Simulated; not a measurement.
# Ta2O9SrBa3, r2SCAN: a self-consistent calculation at fixed positions

Program: an electronic-structure code (development build), plane waves with its own PAW datasets. The cell is a slab in vacuum. It was generated, and needn't be a real material.

## Input

Lengths are in Å, energies in eV and positions fractional. Keys for the starting density, mixing and convergence are left out.

```yaml
crystal:
  lattice:
    - [6.170009, 0.0, 0.0]
    - [3.331107, -5.256116, 0.0]
    - [0.0, 0.0, 16.966345]
  atoms:
    - { symbol: Ta, position: [0.352655, 0.277786, 0.32899] }
    - { symbol: Ta, position: [0.676118, 0.680444, 0.186634] }
    - { symbol: O, position: [0.711012, 0.171587, 0.393182] }
    - { symbol: O, position: [0.215216, 0.138564, 0.402775] }
    - { symbol: O, position: [0.180418, 0.649314, 0.396109] }
    - { symbol: O, position: [0.397873, 0.773584, 0.113269] }
    - { symbol: O, position: [0.832048, 0.344071, 0.108933] }
    - { symbol: O, position: [0.850855, 0.818469, 0.101329] }
    - { symbol: Sr, position: [0.029944, 0.975553, 0.037105] }
    - { symbol: Ba, position: [0.021631, 0.973585, 0.251845] }
    - { symbol: O, position: [0.476593, 0.478415, 0.254019] }
    - { symbol: O, position: [0.532184, 0.966273, 0.248294] }
    - { symbol: O, position: [0.004091, 0.506296, 0.257391] }
    - { symbol: Ba, position: [0.352257, 0.318599, 0.107234] }
    - { symbol: Ba, position: [0.724812, 0.649323, 0.415877] }
kpoints:
  mp_grid: { grid: [4, 4, 1], shift: [0.5, 0.5, 0.0] }
magnetization:
  spin_polarized: false
scf:
  occupations: { method: fermi_dirac, width: 0.0878 }
  lower_state_search: "off"
hamiltonian:
  pseudopotentials: { kind: paw }
  xc: r2scan
basis:
  ecutwfc: 500
```

## Result

- Free energy: -46468.7973 eV per cell, -3097.9198 eV per atom (its zero depends on the PAW datasets)
- Energy extrapolated to zero smearing: -46468.7578 eV per cell
- Valence electrons: 120
- k-points at the start of the run: 8
- Spin: not polarised

Electrons near each atom are the smooth valence density's integral over a sphere (radii in Å: Ta 1.40, O 0.95, Sr 1.40, Ba 1.40). The spheres may overlap, only waves up to 11 Å⁻¹ are summed, and the values aren't ionic charges.

| Atom | Electrons |
|---|---|
| Ta 1 | 11.09 |
| Ta 2 | 11.48 |
| O 3 | 5.49 |
| O 4 | 5.60 |
| O 5 | 5.49 |
| O 6 | 5.73 |
| O 7 | 5.63 |
| O 8 | 5.67 |
| Sr 9 | 8.33 |
| Ba 10 | 7.32 |
| O 11 | 5.61 |
| O 12 | 5.84 |
| O 13 | 5.68 |
| Ba 14 | 7.30 |
| Ba 15 | 7.27 |

Long-wave Fourier components of the smooth valence density, as its integral over the cell times exp(-iG·r), in electrons:

| h k l | d, Å | Re | Im |
|---|---|---|---|
| 0 0 1 | 16.966 | 6.44 | -85.5 |
| 0 0 2 | 8.483 | -17.9 | -2.77 |
| 0 0 3 | 5.655 | 3.18 | -21.6 |
| 1 1 0 | 5.429 | -6.16 | 1.75 |
| 0 1 0 | 5.256 | -1.47 | 2.63 |
| 1 0 0 | 5.212 | -2.87 | 1.00 |
| 1 1 1 | 5.170 | 10.2 | 3.43 |
| 1 1 -1 | 5.170 | 6.52 | -14.3 |
| 0 1 1 | 5.021 | 6.71 | 13.5 |
| 0 1 -1 | 5.021 | 3.65 | 3.75 |
| 1 0 1 | 4.982 | 5.99 | 12.9 |
| 1 0 -1 | 4.982 | 4.22 | -1.26 |
| 1 1 2 | 4.573 | -0.56 | -5.64 |
| 1 1 -2 | 4.573 | 22.3 | 2.70 |

This state isn't known to be the ground state.
